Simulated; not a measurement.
# Pb2Sb2O4Cl2, PBE: a self-consistent calculation at fixed positions

Program: an electronic-structure code (development build), plane waves with its own PAW datasets. The cell is disordered. It was generated, and needn't be a real material.

## Input

Lengths are in Å, energies in eV and positions fractional. Keys for the starting density, mixing and convergence are left out.

```yaml
crystal:
  lattice:
    - [6.692438, 0.208585, 0.606889]
    - [0.776843, 5.814724, 0.221458]
    - [0.469598, -0.017372, 5.236935]
  atoms:
    - { symbol: Pb, position: [0.107581, 0.923347, 0.162321] }
    - { symbol: Pb, position: [0.615494, 0.401708, 0.280603] }
    - { symbol: Sb, position: [0.989563, 0.227279, 0.677363] }
    - { symbol: Sb, position: [0.4821, 0.144823, 0.822179] }
    - { symbol: O, position: [0.088273, 0.683049, 0.612791] }
    - { symbol: O, position: [0.883741, 0.609842, 0.948159] }
    - { symbol: O, position: [0.645413, 0.901772, 0.190524] }
    - { symbol: O, position: [0.383592, 0.889267, 0.479471] }
    - { symbol: Cl, position: [0.187113, 0.417857, 0.202548] }
    - { symbol: Cl, position: [0.546009, 0.643501, 0.780723] }
kpoints:
  mp_grid: { grid: [3, 3, 4], shift: [0.0, 0.0, 0.5] }
magnetization:
  spin_polarized: false
scf:
  occupations: { method: fermi_dirac }
  lower_state_search: "off"
hamiltonian:
  pseudopotentials: { kind: paw }
  xc: pbe
basis:
  ecutwfc: 420
```

## Result

- Free energy: -41197.4398 eV per cell, -4119.7440 eV per atom (its zero depends on the PAW datasets)
- Energy extrapolated to zero smearing: -41197.3167 eV per cell
- Valence electrons: 96
- k-points at the start of the run: 18
- Spin: not polarised

Electrons near each atom are the smooth valence density's integral over a sphere (radii in Å: Pb 1.40, Sb 1.40, O 0.95, Cl 1.28). The spheres may overlap, only waves up to 11 Å⁻¹ are summed, and the values aren't ionic charges.

| Atom | Electrons |
|---|---|
| Pb 1 | 11.80 |
| Pb 2 | 11.79 |
| Sb 3 | 12.77 |
| Sb 4 | 12.77 |
| O 5 | 5.26 |
| O 6 | 5.28 |
| O 7 | 5.27 |
| O 8 | 5.29 |
| Cl 9 | 6.18 |
| Cl 10 | 6.13 |

Long-wave Fourier components of the smooth valence density, as its integral over the cell times exp(-iG·r), in electrons:

| h k l | d, Å | Re | Im |
|---|---|---|---|
| 1 0 0 | 6.529 | -1.62 | -2.51 |
| 0 1 0 | 5.788 | 3.91 | -6.43 |
| 0 0 1 | 5.173 | 3.85 | 1.45 |
| 1 1 0 | 4.724 | 2.10 | -6.46 |
| 1 0 1 | 4.448 | -1.79 | 5.59 |
| 1 -1 0 | 4.023 | -4.53 | -11.9 |
| 0 1 1 | 3.890 | 10.2 | 3.25 |
| 0 1 -1 | 3.825 | -6.78 | 0.03 |
| 1 1 1 | 3.759 | -3.85 | -4.04 |
| 1 0 -1 | 3.750 | -1.70 | 1.88 |
| 1 -1 1 | 3.333 | 0.16 | -16.6 |
| 1 1 -1 | 3.268 | -11.2 | 18.7 |
| 2 0 0 | 3.265 | 23.3 | -16.8 |
| 2 1 0 | 3.061 | 8.32 | -7.50 |

This state isn't known to be the ground state.
